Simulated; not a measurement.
# O2H2Be2, PBE: a self-consistent calculation at fixed positions

Program: an electronic-structure code (development build), plane waves with its own PAW datasets. The cell is a known structure type with other elements put in, at an estimated volume. It was generated, and needn't be a real material.

## Input

Lengths are in Å, energies in eV and positions fractional. Keys for the starting density, mixing and convergence are left out.

```yaml
crystal:
  lattice:
    - [2.811264, 0.0, 0.0]
    - [0.0, 2.895307, 0.0]
    - [1.07197, 0.0, 4.804739]
  atoms:
    - { symbol: O, position: [0.164, 0.25, 0.236] }
    - { symbol: O, position: [0.836, 0.75, 0.764] }
    - { symbol: H, position: [0.073, 0.25, 0.389] }
    - { symbol: H, position: [0.927, 0.75, 0.611] }
    - { symbol: Be, position: [0.32, 0.25, 0.821] }
    - { symbol: Be, position: [0.68, 0.75, 0.179] }
kpoints:
  mp_grid: { grid: [7, 6, 4], shift: [0.0, 0.5, 0.5] }
magnetization:
  spin_polarized: false
scf:
  occupations: { method: cold, width: 0.0471 }
  lower_state_search: "off"
hamiltonian:
  pseudopotentials: { kind: paw }
  xc: pbe
basis:
  ecutwfc: 420
```

## Result

- Free energy: -1342.5534 eV per cell, -223.7589 eV per atom (its zero depends on the PAW datasets)
- Energy extrapolated to zero smearing: -1342.5535 eV per cell
- Valence electrons: 18
- k-points at the start of the run: 42
- Spin: not polarised

Electrons near each atom are the smooth valence density's integral over a sphere (radii in Å: O 0.95, H 0.66, Be 1.31). The spheres may overlap, only waves up to 11 Å⁻¹ are summed, and the values aren't ionic charges.

| Atom | Electrons |
|---|---|
| O 1 | 6.09 |
| O 2 | 6.09 |
| H 3 | 1.88 |
| H 4 | 1.88 |
| Be 5 | 1.92 |
| Be 6 | 1.92 |

Long-wave Fourier components of the smooth valence density, as its integral over the cell times exp(-iG·r), in electrons:

| h k l | d, Å | Re | Im |
|---|---|---|---|
| 0 0 1 | 4.805 | 0.60 | 0.00 |
| 1 0 0 | 2.744 | 4.83 | 0.00 |
| 1 0 1 | 2.643 | -7.03 | 0.00 |
| 0 1 1 | 2.480 | -7.94 | 0.00 |
| 0 1 -1 | 2.480 | 7.94 | 0.00 |
| 0 0 2 | 2.402 | -7.54 | 0.00 |
| 1 0 -1 | 2.186 | 5.83 | 0.00 |
| 1 0 2 | 2.041 | -3.74 | 0.00 |
| 1 1 0 | 1.992 | -5.59 | 0.00 |
| 1 -1 0 | 1.992 | 5.59 | 0.00 |
| 1 1 1 | 1.952 | -3.66 | 0.00 |
| 1 -1 1 | 1.952 | 3.66 | 0.00 |
| 0 1 2 | 1.849 | -0.36 | 0.00 |
| 0 1 -2 | 1.849 | 0.36 | 0.00 |

This state isn't known to be the ground state.
